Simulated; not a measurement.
# Bi2Se2Te, PBE: a self-consistent calculation at fixed positions

Program: an electronic-structure code (development build), plane waves with its own PAW datasets. The cell is strained, with displaced atoms. It was generated, and needn't be a real material.

## Input

Lengths are in Å, energies in eV and positions fractional. Keys for the starting density, mixing and convergence are left out.

```yaml
crystal:
  lattice:
    - [4.227566, 0.021494, 0.005853]
    - [-2.095168, 3.652037, -0.029724]
    - [-2.093988, 1.138336, 9.789853]
  atoms:
    - { symbol: Bi, position: [0.367329, 0.566656, 0.193569] }
    - { symbol: Bi, position: [0.578772, 0.352148, 0.792534] }
    - { symbol: Se, position: [0.280071, 0.848193, 0.613499] }
    - { symbol: Se, position: [0.802041, 0.167159, 0.38889] }
    - { symbol: Te, position: [0.951643, 0.993785, 0.996758] }
kpoints:
  mp_grid: { grid: [5, 5, 2], shift: [0.5, 0.5, 0.5] }
magnetization:
  spin_polarized: false
scf:
  occupations: { method: fermi_dirac }
  lower_state_search: "off"
hamiltonian:
  pseudopotentials: { kind: paw }
  xc: pbe
basis:
  ecutwfc: 420
```

## Result

- Free energy: -42711.8393 eV per cell, -8542.3679 eV per atom (its zero depends on the PAW datasets)
- Energy extrapolated to zero smearing: -42711.8363 eV per cell
- Valence electrons: 78
- k-points at the start of the run: 25
- Spin: not polarised

Electrons near each atom are the smooth valence density's integral over a sphere (radii in Å: Bi 1.40, Se 1.40, Te 1.40). The spheres may overlap, only waves up to 11 Å⁻¹ are summed, and the values aren't ionic charges.

| Atom | Electrons |
|---|---|
| Bi 1 | 12.66 |
| Bi 2 | 12.71 |
| Se 3 | 14.84 |
| Se 4 | 14.76 |
| Te 5 | 14.17 |

Long-wave Fourier components of the smooth valence density, as its integral over the cell times exp(-iG·r), in electrons:

| h k l | d, Å | Re | Im |
|---|---|---|---|
| 0 0 1 | 9.801 | 0.15 | 0.84 |
| 0 0 2 | 4.900 | -1.29 | -1.11 |
| 1 0 0 | 3.647 | -2.54 | 0.38 |
| 0 1 0 | 3.641 | 9.72 | -3.87 |
| 1 -1 -1 | 3.613 | 0.03 | 3.60 |
| 1 0 -1 | 3.572 | 0.35 | 7.96 |
| 1 -1 0 | 3.546 | -4.26 | 6.43 |
| 0 1 1 | 3.542 | -5.98 | 3.81 |
| 0 1 -1 | 3.297 | -0.68 | -2.96 |
| 1 0 1 | 3.283 | 8.89 | -3.38 |
| 0 0 3 | 3.267 | 8.48 | -1.46 |
| 1 -1 -2 | 3.253 | 7.49 | 2.38 |
| 1 0 -2 | 3.125 | 47.2 | -1.47 |
| 1 -1 1 | 3.112 | 47.1 | -2.71 |

This state isn't known to be the ground state.
